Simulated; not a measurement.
# Mg4Tl2Li2, PBEsol: a self-consistent calculation at fixed positions

Program: an electronic-structure code (development build), plane waves with its own PAW datasets. The cell is strained, with displaced atoms. It was generated, and needn't be a real material.

## Input

Lengths are in Å, energies in eV and positions fractional. Keys for the starting density, mixing and convergence are left out.

```yaml
crystal:
  lattice:
    - [-3.380584, -0.029022, 3.479656]
    - [3.412748, 0.00055, 3.51182]
    - [0.029572, 6.860678, -0.028472]
  atoms:
    - { symbol: Mg, position: [0.000905, 0.497836, 0.255038] }
    - { symbol: Mg, position: [0.491496, 0.001806, 0.760882] }
    - { symbol: Mg, position: [9.8e-05, 0.490729, 0.740149] }
    - { symbol: Mg, position: [0.505311, 0.001035, 0.256023] }
    - { symbol: Tl, position: [0.983819, 0.999342, 0.008245] }
    - { symbol: Tl, position: [0.503907, 0.49644, 0.494625] }
    - { symbol: Li, position: [0.998389, 0.983813, 0.494932] }
    - { symbol: Li, position: [0.503206, 0.501622, 0.988799] }
kpoints:
  mp_grid: { grid: [4, 4, 3], shift: [0.5, 0.0, 0.0] }
magnetization:
  spin_polarized: false
scf:
  occupations: { method: fermi_dirac }
  lower_state_search: "off"
hamiltonian:
  pseudopotentials: { kind: paw }
  xc: pbesol
basis:
  ecutwfc: 420
```

## Result

- Free energy: -30646.7097 eV per cell, -3830.8387 eV per atom (its zero depends on the PAW datasets)
- Energy extrapolated to zero smearing: -30646.6656 eV per cell
- Valence electrons: 72
- k-points at the start of the run: 24
- Spin: not polarised

Electrons near each atom are the smooth valence density's integral over a sphere (radii in Å: Mg 1.40, Tl 1.40, Li 1.40). The spheres may overlap, only waves up to 11 Å⁻¹ are summed, and the values aren't ionic charges.

| Atom | Electrons |
|---|---|
| Mg 1 | 8.91 |
| Mg 2 | 8.89 |
| Mg 3 | 8.88 |
| Mg 4 | 8.91 |
| Tl 5 | 11.45 |
| Tl 6 | 11.46 |
| Li 7 | 2.61 |
| Li 8 | 2.60 |

Long-wave Fourier components of the smooth valence density, as its integral over the cell times exp(-iG·r), in electrons:

| h k l | d, Å | Re | Im |
|---|---|---|---|
| 0 0 1 | 6.860 | -0.59 | -0.90 |
| 0 1 0 | 4.895 | 0.01 | -0.68 |
| 1 0 0 | 4.849 | -0.03 | 1.12 |
| 0 1 1 | 3.986 | 15.0 | -0.31 |
| 0 1 -1 | 3.984 | 14.2 | 0.44 |
| 1 0 -1 | 3.982 | 11.8 | 1.05 |
| 1 0 1 | 3.938 | 13.1 | 0.29 |
| 1 1 0 | 3.495 | -10.1 | 0.49 |
| 0 0 2 | 3.430 | -10.1 | 1.27 |
| 1 -1 0 | 3.397 | -10.2 | 0.49 |
| 1 1 -1 | 3.125 | -0.58 | 1.01 |
| 1 1 1 | 3.104 | 1.41 | 0.00 |
| 1 -1 -1 | 3.054 | 0.03 | 1.58 |
| 1 -1 1 | 3.033 | 0.81 | 0.61 |

This state isn't known to be the ground state.
